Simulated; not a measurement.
# Pt3Dy3In3, PBE: a self-consistent calculation at fixed positions

Program: an electronic-structure code (development build), plane waves with its own PAW datasets. The cell is a known structure type with other elements put in, at an estimated volume. It was generated, and needn't be a real material.

## Input

Lengths are in Å, energies in eV and positions fractional. Keys for the starting density, mixing and convergence are left out.

```yaml
crystal:
  lattice:
    - [7.6141336, 0.0, 0.0]
    - [-3.8070668, 6.59403607, 0.0]
    - [0.0, 0.0, 3.81259939]
  atoms:
    - { symbol: Pt, position: [0.3333, 0.6667, 0.0] }
    - { symbol: Pt, position: [0.6667, 0.3333, 0.0] }
    - { symbol: Dy, position: [0.585, 0.0, 0.5], spin: 5.0 }
    - { symbol: Dy, position: [0.415, 0.415, 0.5], spin: -5.0 }
    - { symbol: Dy, position: [0.0, 0.585, 0.5], spin: 5.0 }
    - { symbol: Pt, position: [0.0, 0.0, 0.5] }
    - { symbol: In, position: [0.245, 0.0, 0.0] }
    - { symbol: In, position: [0.755, 0.755, 0.0] }
    - { symbol: In, position: [0.0, 0.245, 0.0] }
kpoints:
  mp_grid: { grid: [3, 3, 5], shift: [0.0, 0.0, 0.0] }
magnetization:
  spin_polarized: true
scf:
  occupations: { method: fermi_dirac }
hamiltonian:
  pseudopotentials: { kind: paw }
  xc: pbe
basis:
  ecutwfc: 420
```

## Result

- Free energy: -86187.0184 eV per cell, -9576.3354 eV per atom (its zero depends on the PAW datasets)
- Energy extrapolated to zero smearing: -86186.7311 eV per cell
- Valence electrons: 153
- k-points at the start of the run: 23 (the crystal's symmetry wasn't imposed)
- Spin: collinear
- Total spin moment of the cell: about 4.8 μB

Electrons near each atom are the smooth valence density's integral over a sphere (radii in Å: Pt 1.40, Dy 1.40, In 1.40). The spheres may overlap, only waves up to 11 Å⁻¹ are summed, and the values aren't ionic charges. The spin moments are the program's own, from other spheres that don't overlap.

| Atom | Electrons | Spin moment, μB |
|---|---|---|
| Pt 1 | 17.03 | 0.00 |
| Pt 2 | 17.03 | 0.00 |
| Dy 3 | 17.84 | 4.69 |
| Dy 4 | 17.84 | -4.69 |
| Dy 5 | 17.84 | 4.69 |
| Pt 6 | 17.23 | 0.01 |
| In 7 | 11.67 | 0.00 |
| In 8 | 11.67 | 0.00 |
| In 9 | 11.67 | 0.00 |

Long-wave Fourier components of the smooth valence density, as its integral over the cell times exp(-iG·r), in electrons:

| h k l | d, Å | Re | Im |
|---|---|---|---|
| 0 1 0 | 6.594 | -0.70 | 0.00 |
| 1 0 0 | 6.594 | -0.70 | 0.00 |
| 1 -1 0 | 6.594 | -0.72 | 0.00 |
| 0 0 1 | 3.813 | -3.38 | 0.00 |
| 1 1 0 | 3.807 | 12.7 | 10.1 |
| 1 -2 0 | 3.807 | 12.7 | 10.1 |
| 2 -1 0 | 3.807 | 12.7 | -10.1 |
| 0 1 1 | 3.301 | -5.36 | 0.00 |
| 0 1 -1 | 3.301 | -5.36 | 0.00 |
| 1 0 1 | 3.301 | -5.36 | 0.00 |
| 1 0 -1 | 3.301 | -5.36 | 0.00 |
| 1 -1 1 | 3.301 | -5.37 | 0.00 |
| 1 -1 -1 | 3.301 | -5.37 | 0.00 |
| 0 2 0 | 3.297 | 18.2 | 0.00 |

This state isn't known to be the ground state. An open f shell has many self-consistent states, and a run often ends in a higher one.
